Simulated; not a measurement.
# Cs2Zn8As6, r2SCAN: a self-consistent calculation at fixed positions

Program: an electronic-structure code (development build), plane waves with its own PAW datasets. The cell is a slab in vacuum. It was generated, and needn't be a real material.

## Input

Lengths are in Å, energies in eV and positions fractional. Keys for the starting density, mixing and convergence are left out.

```yaml
crystal:
  lattice:
    - [4.025526, 0.0, 0.0]
    - [-0.105921, -4.193342, 0.0]
    - [0.0, 0.0, 36.36819422]
  atoms:
    - { symbol: Cs, position: [0.941752, 0.961277, 0.23372071] }
    - { symbol: Cs, position: [0.102512, 0.0529, 0.53800617] }
    - { symbol: Zn, position: [0.588054, 0.0077, 0.43021894] }
    - { symbol: Zn, position: [0.640002, 0.04764, 0.72968007] }
    - { symbol: Zn, position: [0.013209, 0.600779, 0.42910129] }
    - { symbol: Zn, position: [0.176661, 0.580049, 0.72574478] }
    - { symbol: Zn, position: [0.506449, 0.043249, 0.33462612] }
    - { symbol: Zn, position: [0.619478, 0.068829, 0.63540717] }
    - { symbol: Zn, position: [0.107273, 0.5057, 0.34271402] }
    - { symbol: Zn, position: [0.11557, 0.48036, 0.63278803] }
    - { symbol: As, position: [0.593441, 0.505562, 0.46979009] }
    - { symbol: As, position: [0.723861, 0.561567, 0.7662793] }
    - { symbol: As, position: [0.529773, 0.524003, 0.30044376] }
    - { symbol: As, position: [0.604995, 0.561381, 0.5970007] }
    - { symbol: As, position: [0.05968, 0.004838, 0.38881138] }
    - { symbol: As, position: [0.106592, 0.04946, 0.68480008] }
kpoints:
  mp_grid: { grid: [5, 4, 1], shift: [0.5, 0.5, 0.0] }
magnetization:
  spin_polarized: false
scf:
  occupations: { method: fermi_dirac }
  lower_state_search: "off"
hamiltonian:
  pseudopotentials: { kind: paw }
  xc: r2scan
efield:
  axis: 3
  dipole_correction: true
basis:
  ecutwfc: 500
```

## Result

- Free energy: -67167.7624 eV per cell, -4197.9851 eV per atom (its zero depends on the PAW datasets)
- Energy extrapolated to zero smearing: -67167.7028 eV per cell
- Valence electrons: 204
- k-points at the start of the run: 10
- Spin: not polarised

Electrons near each atom are the smooth valence density's integral over a sphere (radii in Å: Cs 1.40, Zn 1.40, As 1.40). The spheres may overlap, only waves up to 11 Å⁻¹ are summed, and the values aren't ionic charges.

| Atom | Electrons |
|---|---|
| Cs 1 | 6.67 |
| Cs 2 | 6.69 |
| Zn 3 | 11.40 |
| Zn 4 | 11.32 |
| Zn 5 | 11.56 |
| Zn 6 | 11.37 |
| Zn 7 | 11.30 |
| Zn 8 | 11.27 |
| Zn 9 | 11.35 |
| Zn 10 | 11.35 |
| As 11 | 14.19 |
| As 12 | 14.06 |
| As 13 | 14.25 |
| As 14 | 14.26 |
| As 15 | 14.36 |
| As 16 | 14.25 |

Long-wave Fourier components of the smooth valence density, as its integral over the cell times exp(-iG·r), in electrons:

| h k l | d, Å | Re | Im |
|---|---|---|---|
| 0 0 1 | 36.368 | -109 | 14.8 |
| 0 0 2 | 18.184 | -36.7 | 10.9 |
| 0 0 3 | 12.123 | 57.3 | -36.2 |
| 0 0 4 | 9.092 | -7.24 | 18.7 |
| 0 0 5 | 7.274 | 1.99 | 1.39 |
| 0 0 6 | 6.061 | -18.7 | 19.3 |
| 0 0 7 | 5.196 | 7.14 | -41.6 |
| 0 0 8 | 4.546 | 3.20 | 18.2 |
| 0 1 0 | 4.193 | -12.2 | 6.46 |
| 0 1 1 | 4.166 | 7.42 | -6.42 |
| 0 1 -1 | 4.166 | 3.71 | 3.71 |
| 0 1 2 | 4.086 | -8.63 | -1.69 |
| 0 1 -2 | 4.086 | 6.14 | 0.50 |
| 0 0 9 | 4.041 | 7.27 | 22.2 |

This state isn't known to be the ground state.
